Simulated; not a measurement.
# SrHGeGa, r2SCAN: a self-consistent calculation at fixed positions

Program: an electronic-structure code (development build), plane waves with its own PAW datasets. The cell is a slab in vacuum. It was generated, and needn't be a real material.

## Input

Lengths are in Å, energies in eV and positions fractional. Keys for the starting density, mixing and convergence are left out.

```yaml
crystal:
  lattice:
    - [4.282026, 0.0, 0.0]
    - [-0.019768, 5.023746, 0.0]
    - [0.0, 0.0, 19.50415895]
  atoms:
    - { symbol: Sr, position: [0.419751, 0.019526, 0.56419551] }
    - { symbol: H, position: [0.405561, 0.901083, 0.43580449] }
    - { symbol: Ge, position: [0.904205, 0.431991, 0.51163024] }
    - { symbol: Ga, position: [0.396611, 0.550109, 0.43992796] }
kpoints:
  mp_grid: { grid: [4, 4, 1], shift: [0.5, 0.0, 0.0] }
magnetization:
  spin_polarized: false
scf:
  occupations: { method: fermi_dirac }
  lower_state_search: "off"
hamiltonian:
  pseudopotentials: { kind: paw }
  xc: r2scan
efield:
  axis: 3
  dipole_correction: true
basis:
  ecutwfc: 500
```

## Result

- Free energy: -11663.4512 eV per cell, -2915.8628 eV per atom (its zero depends on the PAW datasets)
- Energy extrapolated to zero smearing: -11663.4385 eV per cell
- Valence electrons: 38
- k-points at the start of the run: 8
- Spin: not polarised

Electrons near each atom are the smooth valence density's integral over a sphere (radii in Å: Sr 1.40, H 0.66, Ge 1.40, Ga 1.40). The spheres may overlap, only waves up to 11 Å⁻¹ are summed, and the values aren't ionic charges.

| Atom | Electrons |
|---|---|
| Sr 1 | 7.99 |
| H 2 | 0.62 |
| Ge 3 | 12.83 |
| Ga 4 | 11.86 |

Long-wave Fourier components of the smooth valence density, as the integral over the cell of the density times exp(-iG·r), in electrons:

| h k l | d, Å | Re | Im |
|---|---|---|---|
| 0 0 1 | 19.504 | -35.7 | -0.37 |
| 0 0 2 | 9.752 | 29.5 | 0.81 |
| 0 0 3 | 6.501 | -20.9 | -1.21 |
| 0 1 0 | 5.024 | -13.8 | -1.96 |
| 0 0 4 | 4.876 | 12.0 | 1.34 |
| 0 1 1 | 4.865 | 15.8 | 7.42 |
| 0 1 -1 | 4.865 | 11.4 | -3.19 |
| 0 1 2 | 4.466 | -16.8 | -12.0 |
| 0 1 -2 | 4.466 | -8.92 | 6.85 |
| 1 0 0 | 4.282 | -5.04 | -3.32 |
| 1 0 1 | 4.182 | 2.12 | 4.55 |
| 1 0 -1 | 4.182 | 5.79 | 0.65 |
| 0 1 3 | 3.975 | 16.8 | 14.7 |
| 0 1 -3 | 3.975 | 6.58 | -8.30 |

This state isn't known to be the ground state.
